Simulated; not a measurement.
# Ba2Sn2P4O16, PBE: a self-consistent calculation at fixed positions

Program: an electronic-structure code (development build), plane waves with its own PAW datasets. The cell is a slab in vacuum. It was generated, and needn't be a real material.

## Input

Lengths are in Å, energies in eV and positions fractional. Keys for the starting density, mixing and convergence are left out.

```yaml
crystal:
  lattice:
    - [5.276454, 0.0, 0.0]
    - [2.259215, -4.350505, 0.0]
    - [0.0, 0.0, 24.988688]
  atoms:
    - { symbol: Ba, position: [0.017147, 0.012422, 0.064795] }
    - { symbol: Ba, position: [0.11201, 0.068275, 0.374321] }
    - { symbol: Sn, position: [0.074271, 0.031289, 0.217622] }
    - { symbol: Sn, position: [0.142063, 0.122841, 0.529315] }
    - { symbol: P, position: [0.703076, 0.682917, 0.282476] }
    - { symbol: P, position: [0.800512, 0.757322, 0.594137] }
    - { symbol: P, position: [0.41244, 0.391506, 0.154393] }
    - { symbol: P, position: [0.497486, 0.473251, 0.463948] }
    - { symbol: O, position: [0.363373, 0.829812, 0.280272] }
    - { symbol: O, position: [0.437427, 0.887715, 0.592631] }
    - { symbol: O, position: [0.283459, 0.754926, 0.160066] }
    - { symbol: O, position: [0.391924, 0.798037, 0.470304] }
    - { symbol: O, position: [0.775596, 0.252234, 0.15914] }
    - { symbol: O, position: [0.854265, 0.333173, 0.468723] }
    - { symbol: O, position: [0.834178, 0.332648, 0.27716] }
    - { symbol: O, position: [0.934223, 0.398627, 0.589803] }
    - { symbol: O, position: [0.825329, 0.812357, 0.238348] }
    - { symbol: O, position: [0.921301, 0.882886, 0.546407] }
    - { symbol: O, position: [0.309568, 0.282334, 0.202315] }
    - { symbol: O, position: [0.384567, 0.345892, 0.509775] }
    - { symbol: O, position: [0.699413, 0.673782, 0.025626] }
    - { symbol: O, position: [0.780618, 0.761249, 0.336856] }
    - { symbol: O, position: [0.335407, 0.336897, 0.099756] }
    - { symbol: O, position: [0.445197, 0.394697, 0.408962] }
kpoints:
  mp_grid: { grid: [4, 4, 1], shift: [0.5, 0.5, 0.0] }
magnetization:
  spin_polarized: false
scf:
  occupations: { method: methfessel_paxton, width: 0.165 }
  lower_state_search: "off"
hamiltonian:
  pseudopotentials: { kind: paw }
  xc: pbe
basis:
  ecutwfc: 420
```

## Result

- Free energy: -36056.7824 eV per cell, -1502.3659 eV per atom (its zero depends on the PAW datasets)
- Energy extrapolated to zero smearing: -36056.7658 eV per cell
- Valence electrons: 164
- k-points at the start of the run: 8
- Spin: not polarised

Electrons near each atom are the smooth valence density's integral over a sphere (radii in Å: Ba 1.40, Sn 1.40, P 1.39, O 0.95). The spheres may overlap, only waves up to 11 Å⁻¹ are summed, and the values aren't ionic charges.

| Atom | Electrons |
|---|---|
| Ba 1 | 7.28 |
| Ba 2 | 7.31 |
| Sn 3 | 12.62 |
| Sn 4 | 12.56 |
| P 5 | 9.56 |
| P 6 | 6.96 |
| P 7 | 9.18 |
| P 8 | 9.97 |
| O 9 | 5.87 |
| O 10 | 5.66 |
| O 11 | 5.94 |
| O 12 | 6.05 |
| O 13 | 5.78 |
| O 14 | 5.81 |
| O 15 | 5.94 |
| O 16 | 5.87 |
| O 17 | 5.90 |
| O 18 | 5.81 |
| O 19 | 5.92 |
| O 20 | 5.90 |
| O 21 | 5.30 |
| O 22 | 5.87 |
| O 23 | 5.90 |
| O 24 | 5.91 |

Long-wave Fourier components of the smooth valence density, as the integral over the cell of the density times exp(-iG·r), in electrons:

| h k l | d, Å | Re | Im |
|---|---|---|---|
| 0 0 1 | 24.989 | -40.2 | -69.1 |
| 0 0 2 | 12.494 | 13.5 | -30.2 |
| 0 0 3 | 8.330 | -31.9 | 21.2 |
| 0 0 4 | 6.247 | 18.4 | -13.0 |
| 0 0 5 | 4.998 | 5.58 | -0.29 |
| 1 0 0 | 4.683 | 11.7 | -8.95 |
| 1 0 1 | 4.603 | -5.73 | 0.58 |
| 1 0 -1 | 4.603 | 2.53 | 8.93 |
| 1 0 2 | 4.385 | -13.7 | -14.0 |
| 1 0 -2 | 4.385 | 3.66 | 2.05 |
| 0 1 0 | 4.351 | 13.7 | -6.92 |
| 1 1 0 | 4.336 | 12.2 | -27.0 |
| 0 1 1 | 4.286 | -6.16 | -2.08 |
| 0 1 -1 | 4.286 | 0.02 | 11.2 |

This state isn't known to be the ground state.
